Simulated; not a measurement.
# Rh4Tb2, PBE: a self-consistent calculation at fixed positions

Program: an electronic-structure code (development build), plane waves with its own PAW datasets. The cell matches entry 1537881 of the Crystallography Open Database, at 0.989 times its volume per atom.

## Input

Lengths are in Å, energies in eV and positions fractional. Keys for the starting density, mixing and convergence are left out.

```yaml
crystal:
  lattice:
    - [0.0, 3.73106616, 3.73106616]
    - [3.73106616, 0.0, 3.73106616]
    - [3.73106616, 3.73106616, 0.0]
  atoms:
    - { symbol: Rh, position: [0.625, 0.625, 0.625], spin: 1.0 }
    - { symbol: Rh, position: [0.125, 0.625, 0.625], spin: 1.0 }
    - { symbol: Rh, position: [0.625, 0.625, 0.125], spin: 1.0 }
    - { symbol: Rh, position: [0.625, 0.125, 0.625], spin: 1.0 }
    - { symbol: Tb, position: [0.0, 0.0, 0.0], spin: 6.0 }
    - { symbol: Tb, position: [0.25, 0.25, 0.25], spin: 6.0 }
kpoints:
  mp_grid: { grid: [4, 4, 4], shift: [0.0, 0.0, 0.0] }
magnetization:
  spin_polarized: true
scf:
  occupations: { method: fermi_dirac }
hamiltonian:
  pseudopotentials: { kind: paw }
  xc: pbe
basis:
  ecutwfc: 420
```

## Result

- Free energy: -45503.2509 eV per cell, -7583.8751 eV per atom (its zero depends on the PAW datasets)
- Energy extrapolated to zero smearing: -45503.0471 eV per cell
- Valence electrons: 106
- k-points at the start of the run: 8
- Spin: collinear
- Total spin moment of the cell: about 12.0 μB

Electrons near each atom are the smooth valence density's integral over a sphere (radii in Å: Rh 1.40, Tb 1.40). The spheres may overlap, only waves up to 11 Å⁻¹ are summed, and the values aren't ionic charges. The spin moments are the program's own, from other spheres that don't overlap.

| Atom | Electrons | Spin moment, μB |
|---|---|---|
| Rh 1 | 16.45 | 0.01 |
| Rh 2 | 16.45 | 0.01 |
| Rh 3 | 16.45 | 0.01 |
| Rh 4 | 16.45 | 0.01 |
| Tb 5 | 16.87 | 5.93 |
| Tb 6 | 16.87 | 5.93 |

Long-wave Fourier components of the smooth valence density, as its integral over the cell times exp(-iG·r), in electrons:

| h k l | d, Å | Re | Im |
|---|---|---|---|
| 0 0 1 | 4.308 | -4.60 | 4.60 |
| 0 1 0 | 4.308 | -4.60 | 4.60 |
| 1 0 0 | 4.308 | -4.60 | 4.60 |
| 1 1 1 | 4.308 | -4.60 | -4.60 |
| 0 1 -1 | 2.638 | 20.5 | 0.00 |
| 1 0 -1 | 2.638 | 20.5 | 0.00 |
| 1 1 2 | 2.638 | 20.5 | 0.00 |
| 1 2 1 | 2.638 | 20.5 | 0.00 |
| 1 -1 0 | 2.638 | 20.5 | 0.00 |
| 2 1 1 | 2.638 | 20.5 | 0.00 |
| 0 1 2 | 2.250 | 20.0 | 20.0 |
| 0 2 1 | 2.250 | 20.0 | 20.0 |
| 1 0 2 | 2.250 | 20.0 | 20.0 |
| 1 1 -1 | 2.250 | 20.0 | -20.0 |

This state isn't known to be the ground state. An open f shell has many self-consistent states, and a run often ends in a higher one.
